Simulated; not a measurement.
# SnBa2O4, a composed functional: a self-consistent calculation at fixed positions

Program: an electronic-structure code (development build), plane waves with its own PAW datasets. The cell is strained, with displaced atoms. It was generated, and needn't be a real material.

## Input

Lengths are in Å, energies in eV and positions fractional. Keys for the starting density, mixing and convergence are left out.

```yaml
crystal:
  lattice:
    - [0.064965, 4.080058, -0.00885]
    - [4.047521, 0.064965, -0.048088]
    - [2.133498, 2.086728, -6.529008]
  atoms:
    - { symbol: Sn, position: [0.996162, 0.03384, 0.014399] }
    - { symbol: Ba, position: [0.326445, 0.364959, 0.306341] }
    - { symbol: Ba, position: [0.578044, 0.612343, 0.712628] }
    - { symbol: O, position: [0.996035, 0.51395, 0.006035] }
    - { symbol: O, position: [0.549045, 0.032204, 0.953173] }
    - { symbol: O, position: [0.165505, 0.167964, 0.673783] }
    - { symbol: O, position: [0.800021, 0.871591, 0.310876] }
kpoints:
  mp_grid: { grid: [5, 5, 3], shift: [0.0, 0.5, 0.5] }
magnetization:
  spin_polarized: false
scf:
  occupations: { method: methfessel_paxton, width: 0.2852 }
  lower_state_search: "off"
hamiltonian:
  pseudopotentials: { kind: paw }
  xc:
    exchange: { pbe: { weight: 1.0, kappa: 1.084, mu: 0.2634 } }
    correlation: pbe
basis:
  ecutwfc: 420
```

## Result

- Free energy: -20356.4273 eV per cell, -2908.0610 eV per atom (its zero depends on the PAW datasets)
- Energy extrapolated to zero smearing: -20356.4273 eV per cell
- Valence electrons: 58
- k-points at the start of the run: 38
- Spin: not polarised

Electrons near each atom are the smooth valence density's integral over a sphere (radii in Å: Sn 1.40, Ba 1.40, O 0.95). The spheres may overlap, only waves up to 11 Å⁻¹ are summed, and the values aren't ionic charges.

| Atom | Electrons |
|---|---|
| Sn 1 | 12.98 |
| Ba 2 | 7.49 |
| Ba 3 | 7.53 |
| O 4 | 5.82 |
| O 5 | 5.78 |
| O 6 | 5.67 |
| O 7 | 5.74 |

Long-wave Fourier components of the smooth valence density, as the integral over the cell of the density times exp(-iG·r), in electrons:

| h k l | d, Å | Re | Im |
|---|---|---|---|
| 0 0 1 | 6.499 | 14.0 | 0.49 |
| 1 0 1 | 3.896 | 11.7 | -0.77 |
| 0 1 1 | 3.889 | 9.45 | -2.18 |
| 1 0 0 | 3.887 | 7.24 | 0.30 |
| 0 1 0 | 3.837 | 8.25 | -3.90 |
| 0 0 2 | 3.250 | 4.27 | 0.83 |
| 0 1 2 | 2.992 | 4.76 | -0.71 |
| 1 0 2 | 2.975 | 6.06 | -3.34 |
| 1 0 -1 | 2.964 | 5.22 | 5.34 |
| 0 1 -1 | 2.922 | 4.33 | -0.61 |
| 1 1 1 | 2.919 | 13.8 | 1.45 |
| 1 -1 0 | 2.827 | 13.2 | 5.18 |
| 1 1 2 | 2.683 | -7.52 | -3.40 |
| 1 1 0 | 2.643 | -4.85 | 1.02 |

This state isn't known to be the ground state.
